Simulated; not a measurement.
# Co2Ni4O6, a composed functional: a self-consistent calculation at fixed positions

Program: an electronic-structure code (development build), plane waves with its own PAW datasets. The cell is a known structure type with other elements put in, at an estimated volume. It was generated, and needn't be a real material.

## Input

Lengths are in Å, energies in eV and positions fractional. Keys for the starting density, mixing and convergence are left out.

```yaml
crystal:
  lattice:
    - [9.247563, 0.0, 0.0]
    - [0.0, 3.912018, 0.0]
    - [0.0, 0.0, 3.143296]
  atoms:
    - { symbol: Co, position: [0.25, 0.25, 0.3432] }
    - { symbol: Co, position: [0.75, 0.75, 0.6568] }
    - { symbol: Ni, position: [0.0843, 0.75, 0.8067] }
    - { symbol: Ni, position: [0.4157, 0.75, 0.8067] }
    - { symbol: Ni, position: [0.5843, 0.25, 0.1933] }
    - { symbol: Ni, position: [0.9157, 0.25, 0.1933] }
    - { symbol: O, position: [0.25, 0.75, 0.437] }
    - { symbol: O, position: [0.75, 0.25, 0.563] }
    - { symbol: O, position: [0.09, 0.25, 0.866] }
    - { symbol: O, position: [0.41, 0.25, 0.866] }
    - { symbol: O, position: [0.59, 0.75, 0.134] }
    - { symbol: O, position: [0.91, 0.75, 0.134] }
kpoints:
  mp_grid: { grid: [2, 5, 6], shift: [0.0, 0.0, 0.0] }
magnetization:
  spin_polarized: false
scf:
  occupations: { method: fermi_dirac, width: 0.0425 }
  lower_state_search: "off"
hamiltonian:
  pseudopotentials: { kind: paw }
  xc: { exchange: rpbe, correlation: none }
basis:
  ecutwfc: 420
```

## Result

- Free energy: -36787.5650 eV per cell, -3065.6304 eV per atom (its zero depends on the PAW datasets)
- Energy extrapolated to zero smearing: -36787.5414 eV per cell
- Valence electrons: 142
- k-points at the start of the run: 24
- Spin: not polarised

Electrons near each atom are the smooth valence density's integral over a sphere (radii in Å: Co 1.39, Ni 1.38, O 0.95). The spheres may overlap, only waves up to 11 Å⁻¹ are summed, and the values aren't ionic charges.

| Atom | Electrons |
|---|---|
| Co 1 | 16.75 |
| Co 2 | 16.75 |
| Ni 3 | 18.11 |
| Ni 4 | 18.11 |
| Ni 5 | 18.11 |
| Ni 6 | 18.11 |
| O 7 | 5.72 |
| O 8 | 5.72 |
| O 9 | 5.70 |
| O 10 | 5.70 |
| O 11 | 5.70 |
| O 12 | 5.70 |

Long-wave Fourier components of the smooth valence density, as its integral over the cell times exp(-iG·r), in electrons:

| h k l | d, Å | Re | Im |
|---|---|---|---|
| 2 0 0 | 4.624 | -0.14 | 0.00 |
| 1 1 0 | 3.603 | 1.76 | 0.00 |
| 1 -1 0 | 3.603 | -1.76 | 0.00 |
| 0 0 1 | 3.143 | 8.84 | 0.00 |
| 1 0 1 | 2.976 | 8.31 | 0.00 |
| 1 0 -1 | 2.976 | -8.31 | 0.00 |
| 2 0 1 | 2.599 | 33.0 | 0.00 |
| 2 0 -1 | 2.599 | 33.0 | 0.00 |
| 0 1 1 | 2.450 | -50.0 | 0.00 |
| 0 1 -1 | 2.450 | 50.0 | 0.00 |
| 3 1 0 | 2.421 | 48.2 | 0.00 |
| 3 -1 0 | 2.421 | -48.2 | 0.00 |
| 1 1 1 | 2.369 | 8.51 | 0.00 |
| 1 1 -1 | 2.369 | 8.51 | 0.00 |

This state isn't known to be the ground state.
